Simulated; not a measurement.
# Sb4In4Ir6Ta2, r2SCAN: a self-consistent calculation at fixed positions

Program: an electronic-structure code (development build), plane waves with its own PAW datasets. The cell is a stack of two films. It was generated, and needn't be a real material.

## Input

Lengths are in Å, energies in eV and positions fractional. Keys for the starting density, mixing and convergence are left out.

```yaml
crystal:
  lattice:
    - [3.623846, -0.027795, 0.053969]
    - [-0.038334, 4.82189, 0.013396]
    - [0.290632, 0.052306, 18.842608]
  atoms:
    - { symbol: Sb, position: [0.11098, 0.1315, 0.223487] }
    - { symbol: Sb, position: [0.16413, 0.119464, 0.513598] }
    - { symbol: Sb, position: [0.865736, 0.617632, 0.064377] }
    - { symbol: Sb, position: [0.821345, 0.615675, 0.374083] }
    - { symbol: In, position: [0.033186, 0.098893, 0.069454] }
    - { symbol: In, position: [0.959141, 0.088564, 0.372112] }
    - { symbol: In, position: [0.979232, 0.605867, 0.220717] }
    - { symbol: In, position: [0.990676, 0.607962, 0.509884] }
    - { symbol: Ir, position: [0.978765, 0.804501, 0.742538] }
    - { symbol: Ir, position: [0.974668, 0.792739, 0.937264] }
    - { symbol: Ir, position: [0.494881, 0.813473, 0.652323] }
    - { symbol: Ir, position: [0.518066, 0.807719, 0.836133] }
    - { symbol: Ir, position: [0.002508, 0.299964, 0.648811] }
    - { symbol: Ir, position: [0.975811, 0.316291, 0.842544] }
    - { symbol: Ta, position: [0.501484, 0.28398, 0.736001] }
    - { symbol: Ta, position: [0.511196, 0.284613, 0.936331] }
kpoints:
  mp_grid: { grid: [5, 4, 1], shift: [0.0, 0.0, 0.5] }
magnetization:
  spin_polarized: false
scf:
  occupations: { method: fermi_dirac }
  lower_state_search: "off"
hamiltonian:
  pseudopotentials: { kind: paw }
  xc: r2scan
basis:
  ecutwfc: 500
```

## Result

- Free energy: -140014.9104 eV per cell, -8750.9319 eV per atom (its zero depends on the PAW datasets)
- Energy extrapolated to zero smearing: -140014.7552 eV per cell
- Valence electrons: 240
- k-points at the start of the run: 11
- Spin: not polarised

Electrons near each atom are the smooth valence density's integral over a sphere (radii in Å: Sb 1.40, In 1.40, Ir 1.40, Ta 1.40). The spheres may overlap, only waves up to 11 Å⁻¹ are summed, and the values aren't ionic charges.

| Atom | Electrons |
|---|---|
| Sb 1 | 13.45 |
| Sb 2 | 13.41 |
| Sb 3 | 13.46 |
| Sb 4 | 13.53 |
| In 5 | 11.80 |
| In 6 | 11.86 |
| In 7 | 11.79 |
| In 8 | 11.79 |
| Ir 9 | 16.27 |
| Ir 10 | 16.05 |
| Ir 11 | 15.99 |
| Ir 12 | 16.14 |
| Ir 13 | 16.14 |
| Ir 14 | 16.17 |
| Ta 15 | 11.39 |
| Ta 16 | 11.09 |

Long-wave Fourier components of the smooth valence density, as its integral over the cell times exp(-iG·r), in electrons:

| h k l | d, Å | Re | Im |
|---|---|---|---|
| 0 0 1 | 18.836 | 6.76 | 40.4 |
| 0 0 2 | 9.418 | -14.0 | 8.68 |
| 0 0 3 | 6.279 | 2.89 | -2.20 |
| 0 1 0 | 4.821 | 4.62 | 7.43 |
| 0 0 4 | 4.709 | -3.21 | 9.07 |
| 0 1 1 | 4.677 | -5.69 | 9.23 |
| 0 1 -1 | 4.664 | 4.08 | 1.66 |
| 0 1 2 | 4.302 | -8.06 | -0.78 |
| 0 1 -2 | 4.282 | 3.38 | 1.57 |
| 0 1 3 | 3.835 | 9.62 | 5.31 |
| 0 1 -3 | 3.813 | -7.37 | 5.50 |
| 0 0 5 | 3.767 | -7.04 | -16.7 |
| 1 0 0 | 3.622 | 65.9 | 10.2 |
| 1 0 1 | 3.577 | -1.27 | -17.2 |

This state isn't known to be the ground state.
